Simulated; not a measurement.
# As4Al2Cd, r2SCAN: a self-consistent calculation at fixed positions

Program: an electronic-structure code (development build), plane waves with its own PAW datasets. The cell is a known structure type with other elements put in, at an estimated volume. It was generated, and needn't be a real material.

## Input

Lengths are in Å, energies in eV and positions fractional. Keys for the starting density, mixing and convergence are left out.

```yaml
crystal:
  lattice:
    - [0.0, 5.490728, 0.0]
    - [5.490728, 0.0, 0.0]
    - [2.745364, 2.745364, -5.101877]
  atoms:
    - { symbol: As, position: [0.405, 0.405, 0.73] }
    - { symbol: As, position: [0.595, 0.135, 0.27] }
    - { symbol: As, position: [0.865, 0.865, 0.73] }
    - { symbol: As, position: [0.135, 0.595, 0.27] }
    - { symbol: Al, position: [0.75, 0.25, 0.5] }
    - { symbol: Al, position: [0.5, 0.5, 0.0] }
    - { symbol: Cd, position: [0.0, 0.0, 0.0] }
kpoints:
  mp_grid: { grid: [4, 4, 4], shift: [0.0, 0.0, 0.5] }
magnetization:
  spin_polarized: false
scf:
  occupations: { method: gaussian, width: 0.141 }
  lower_state_search: "off"
hamiltonian:
  pseudopotentials: { kind: paw }
  xc: r2scan
basis:
  ecutwfc: 500
```

## Result

- Free energy: -28805.0547 eV per cell, -4115.0078 eV per atom (its zero depends on the PAW datasets)
- Energy extrapolated to zero smearing: -28805.0397 eV per cell
- Valence electrons: 86
- k-points at the start of the run: 12
- Spin: not polarised

Electrons near each atom are the smooth valence density's integral over a sphere (radii in Å: As 1.40, Al 1.40, Cd 1.40). The spheres may overlap, only waves up to 11 Å⁻¹ are summed, and the values aren't ionic charges.

| Atom | Electrons |
|---|---|
| As 1 | 14.27 |
| As 2 | 14.27 |
| As 3 | 14.27 |
| As 4 | 14.27 |
| Al 5 | 2.77 |
| Al 6 | 2.83 |
| Cd 7 | 19.00 |

Long-wave Fourier components of the smooth valence density, as its integral over the cell times exp(-iG·r), in electrons:

| h k l | d, Å | Re | Im |
|---|---|---|---|
| 0 0 1 | 5.102 | 10.7 | 0.00 |
| 0 1 0 | 4.835 | 11.1 | -1.57 |
| 0 1 1 | 4.835 | 11.1 | 1.57 |
| 1 0 0 | 4.835 | 11.1 | 1.57 |
| 1 0 1 | 4.835 | 11.1 | -1.57 |
| 1 1 1 | 3.882 | 16.2 | 0.00 |
| 1 -1 0 | 3.882 | 16.2 | 0.00 |
| 1 1 0 | 3.090 | 14.8 | 40.2 |
| 1 1 2 | 3.090 | 14.8 | -40.2 |
| 1 -1 1 | 3.090 | 14.8 | 40.2 |
| 1 -1 -1 | 3.090 | 14.8 | -40.2 |
| 0 1 2 | 2.891 | 16.7 | -0.46 |
| 0 1 -1 | 2.891 | 16.7 | 0.46 |
| 1 0 2 | 2.891 | 16.7 | 0.46 |

This state isn't known to be the ground state.
